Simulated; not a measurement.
# H8Na2Ga2, a composed functional: a self-consistent calculation at fixed positions

Program: an electronic-structure code (development build), plane waves with its own PAW datasets. The cell is strained, with displaced atoms. It was generated, and needn't be a real material.

## Input

Lengths are in Å, energies in eV and positions fractional. Keys for the starting density, mixing and convergence are left out.

```yaml
crystal:
  lattice:
    - [3.354216, 3.16947, 0.107877]
    - [3.42308, -3.244375, 0.041853]
    - [-0.150193, -0.072038, -7.078225]
  atoms:
    - { symbol: H, position: [0.207219, 0.206526, 0.751961] }
    - { symbol: H, position: [0.803691, 0.813639, 0.26521] }
    - { symbol: H, position: [0.208947, 0.177266, 0.25949] }
    - { symbol: H, position: [0.823242, 0.831302, 0.744604] }
    - { symbol: H, position: [0.693663, 0.287812, 0.582431] }
    - { symbol: H, position: [0.284656, 0.690179, 0.066272] }
    - { symbol: H, position: [0.310833, 0.677706, 0.417751] }
    - { symbol: H, position: [0.692021, 0.285573, 0.923899] }
    - { symbol: Na, position: [0.357796, 0.647017, 0.767876] }
    - { symbol: Na, position: [0.666574, 0.361805, 0.244449] }
    - { symbol: Ga, position: [0.835673, 0.158721, 0.759878] }
    - { symbol: Ga, position: [0.158877, 0.837333, 0.232914] }
kpoints:
  mp_grid: { grid: [4, 4, 3], shift: [0.5, 0.5, 0.0] }
magnetization:
  spin_polarized: false
scf:
  occupations: { method: methfessel_paxton, width: 0.0906 }
  lower_state_search: "off"
hamiltonian:
  pseudopotentials: { kind: paw }
  xc: { exchange: r2scan, correlation: pbe }
basis:
  ecutwfc: 500
```

## Result

- Free energy: -10686.6481 eV per cell, -890.5540 eV per atom (its zero depends on the PAW datasets)
- Energy extrapolated to zero smearing: -10686.6481 eV per cell
- Valence electrons: 52
- k-points at the start of the run: 24
- Spin: not polarised

Electrons near each atom are the smooth valence density's integral over a sphere (radii in Å: H 0.66, Na 1.40, Ga 1.40). The spheres may overlap, only waves up to 11 Å⁻¹ are summed, and the values aren't ionic charges.

| Atom | Electrons |
|---|---|
| H 1 | 0.65 |
| H 2 | 0.67 |
| H 3 | 0.68 |
| H 4 | 0.71 |
| H 5 | 0.73 |
| H 6 | 0.75 |
| H 7 | 0.68 |
| H 8 | 0.76 |
| Na 9 | 8.20 |
| Na 10 | 8.20 |
| Ga 11 | 12.68 |
| Ga 12 | 12.52 |

Long-wave Fourier components of the smooth valence density, as the integral over the cell of the density times exp(-iG·r), in electrons:

| h k l | d, Å | Re | Im |
|---|---|---|---|
| 0 0 1 | 7.072 | 3.07 | 0.07 |
| 0 1 0 | 4.709 | 2.40 | 0.22 |
| 1 0 0 | 4.604 | 2.91 | 0.72 |
| 0 1 -1 | 3.946 | -7.43 | 0.19 |
| 1 0 -1 | 3.940 | 7.30 | 0.18 |
| 0 1 1 | 3.893 | 7.87 | 1.46 |
| 1 0 1 | 3.782 | -6.46 | -1.99 |
| 0 0 2 | 3.536 | -34.6 | 0.50 |
| 1 1 0 | 3.386 | 33.8 | -0.21 |
| 1 -1 0 | 3.206 | -11.5 | 0.24 |
| 1 1 -1 | 3.107 | 4.02 | -0.18 |
| 1 1 1 | 3.003 | 1.31 | 0.21 |
| 1 -1 -1 | 2.943 | 26.8 | -0.43 |
| 1 -1 1 | 2.897 | -28.9 | 0.50 |

This state isn't known to be the ground state.
